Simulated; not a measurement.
# CrCaF6, PBE: a self-consistent calculation at fixed positions

Program: an electronic-structure code (development build), plane waves with its own PAW datasets. The cell is a slab in vacuum. It was generated, and needn't be a real material.

## Input

Lengths are in Å, energies in eV and positions fractional. Keys for the starting density, mixing and convergence are left out.

```yaml
crystal:
  lattice:
    - [5.830706, 0.0, 0.0]
    - [-2.18301, -4.756076, 0.0]
    - [0.0, 0.0, 15.592241]
  atoms:
    - { symbol: Cr, position: [0.889072, 0.14211, 0.134682] }
    - { symbol: Ca, position: [0.190185, 0.844629, 0.256428] }
    - { symbol: F, position: [0.598479, 0.936212, 0.163039] }
    - { symbol: F, position: [0.666539, 0.364387, 0.111497] }
    - { symbol: F, position: [0.752481, 0.933148, 0.001585] }
    - { symbol: F, position: [0.187624, 0.475894, 0.054042] }
    - { symbol: F, position: [0.060065, 0.935496, 0.140342] }
    - { symbol: F, position: [0.0393, 0.348835, 0.218263] }
kpoints:
  mp_grid: { grid: [4, 4, 1], shift: [0.5, 0.0, 0.0] }
magnetization:
  spin_polarized: false
scf:
  occupations: { method: fermi_dirac }
  lower_state_search: "off"
hamiltonian:
  pseudopotentials: { kind: paw }
  xc: pbe
basis:
  ecutwfc: 420
```

## Result

- Free energy: -10041.8501 eV per cell, -1255.2313 eV per atom (its zero depends on the PAW datasets)
- Energy extrapolated to zero smearing: -10041.6610 eV per cell
- Valence electrons: 66
- k-points at the start of the run: 8
- Spin: not polarised

Electrons near each atom are the smooth valence density's integral over a sphere (radii in Å: Cr 1.40, Ca 1.40, F 0.96). The spheres may overlap, only waves up to 11 Å⁻¹ are summed, and the values aren't ionic charges.

| Atom | Electrons |
|---|---|
| Cr 1 | 15.30 |
| Ca 2 | 8.34 |
| F 3 | 6.77 |
| F 4 | 6.57 |
| F 5 | 6.46 |
| F 6 | 6.49 |
| F 7 | 6.75 |
| F 8 | 6.79 |

Long-wave Fourier components of the smooth valence density, as its integral over the cell times exp(-iG·r), in electrons:

| h k l | d, Å | Re | Im |
|---|---|---|---|
| 0 0 1 | 15.592 | 37.4 | -44.5 |
| 0 0 2 | 7.796 | -7.25 | -38.6 |
| 1 0 0 | 5.299 | 18.1 | 6.43 |
| 0 0 3 | 5.197 | -18.0 | -8.56 |
| 1 0 1 | 5.017 | 8.13 | -3.95 |
| 1 0 -1 | 5.017 | 7.82 | 24.7 |
| 0 1 0 | 4.756 | 14.3 | -6.24 |
| 1 -1 0 | 4.627 | -6.33 | 18.0 |
| 0 1 1 | 4.549 | 1.99 | -16.3 |
| 0 1 -1 | 4.549 | 12.1 | 4.13 |
| 1 -1 1 | 4.436 | 7.90 | 23.0 |
| 1 -1 -1 | 4.436 | -7.18 | 7.89 |
| 1 0 2 | 4.383 | 3.12 | -1.56 |
| 1 0 -2 | 4.383 | -16.3 | 18.5 |

This state isn't known to be the ground state.
